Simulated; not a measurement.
# TlSe2Fe, a composed functional: a self-consistent calculation at fixed positions

Program: an electronic-structure code (development build), plane waves with its own PAW datasets. The cell is a known structure type with other elements put in, at an estimated volume. It was generated, and needn't be a real material.

## Input

Lengths are in Å, energies in eV and positions fractional. Keys for the starting density, mixing and convergence are left out.

```yaml
crystal:
  lattice:
    - [3.696468, 0.0, 0.0]
    - [-1.848234, 3.201237, 0.0]
    - [-1.848234, 1.067076, 7.633937]
  atoms:
    - { symbol: Tl, position: [0.1667, 0.8333, 0.5001] }
    - { symbol: Se, position: [0.39, 0.61, 0.17] }
    - { symbol: Fe, position: [0.0, 0.0, 0.0], spin: 4.0 }
    - { symbol: Se, position: [0.61, 0.39, 0.83] }
kpoints:
  mp_grid: { grid: [6, 6, 3], shift: [0, 0, 0] }
magnetization:
  spin_polarized: true
scf:
  occupations: { method: fermi_dirac }
hamiltonian:
  pseudopotentials: { kind: paw }
  xc:
    exchange: pbe
    correlation: pbe
    exx: { coeff: 0.102, omega: 0.255 }
basis:
  ecutwfc: 420
```

## Result

- Free energy: -26865.6208 eV per cell, -6716.4052 eV per atom (its zero depends on the PAW datasets)
- Energy extrapolated to zero smearing: -26865.5989 eV per cell
- Valence electrons: 61
- k-points at the start of the run: 34
- Spin: collinear
- Total spin moment of the cell: about 3.0 μB

Electrons near each atom are the smooth valence density's integral over a sphere (radii in Å: Tl 1.40, Se 1.40, Fe 1.40). The spheres may overlap, only waves up to 11 Å⁻¹ are summed, and the values aren't ionic charges. The spin moments are the program's own, from other spheres that don't overlap.

| Atom | Electrons | Spin moment, μB |
|---|---|---|
| Tl 1 | 11.16 | 0.06 |
| Se 2 | 15.06 | -0.06 |
| Fe 3 | 15.55 | 2.92 |
| Se 4 | 15.06 | -0.07 |

Long-wave Fourier components of the smooth valence density, as its integral over the cell times exp(-iG·r), in electrons:

| h k l | d, Å | Re | Im |
|---|---|---|---|
| 0 0 1 | 7.634 | 17.9 | 0.01 |
| 0 0 2 | 3.817 | 7.89 | -0.01 |
| 1 0 0 | 3.170 | -2.05 | -6.34 |
| 1 -1 -1 | 3.170 | -2.01 | 6.34 |
| 0 1 0 | 3.170 | -2.05 | 6.34 |
| 1 0 -1 | 3.083 | 12.1 | 6.17 |
| 1 -1 0 | 3.083 | 12.1 | -6.17 |
| 0 1 1 | 3.083 | 12.1 | -6.17 |
| 1 0 1 | 2.794 | -11.6 | 5.55 |
| 1 -1 -2 | 2.794 | -11.5 | -5.55 |
| 0 1 -1 | 2.794 | -11.6 | -5.55 |
| 1 0 -2 | 2.624 | 32.2 | -5.13 |
| 1 -1 1 | 2.624 | 32.1 | 5.13 |
| 0 1 2 | 2.624 | 32.2 | 5.13 |

This state isn't known to be the ground state.
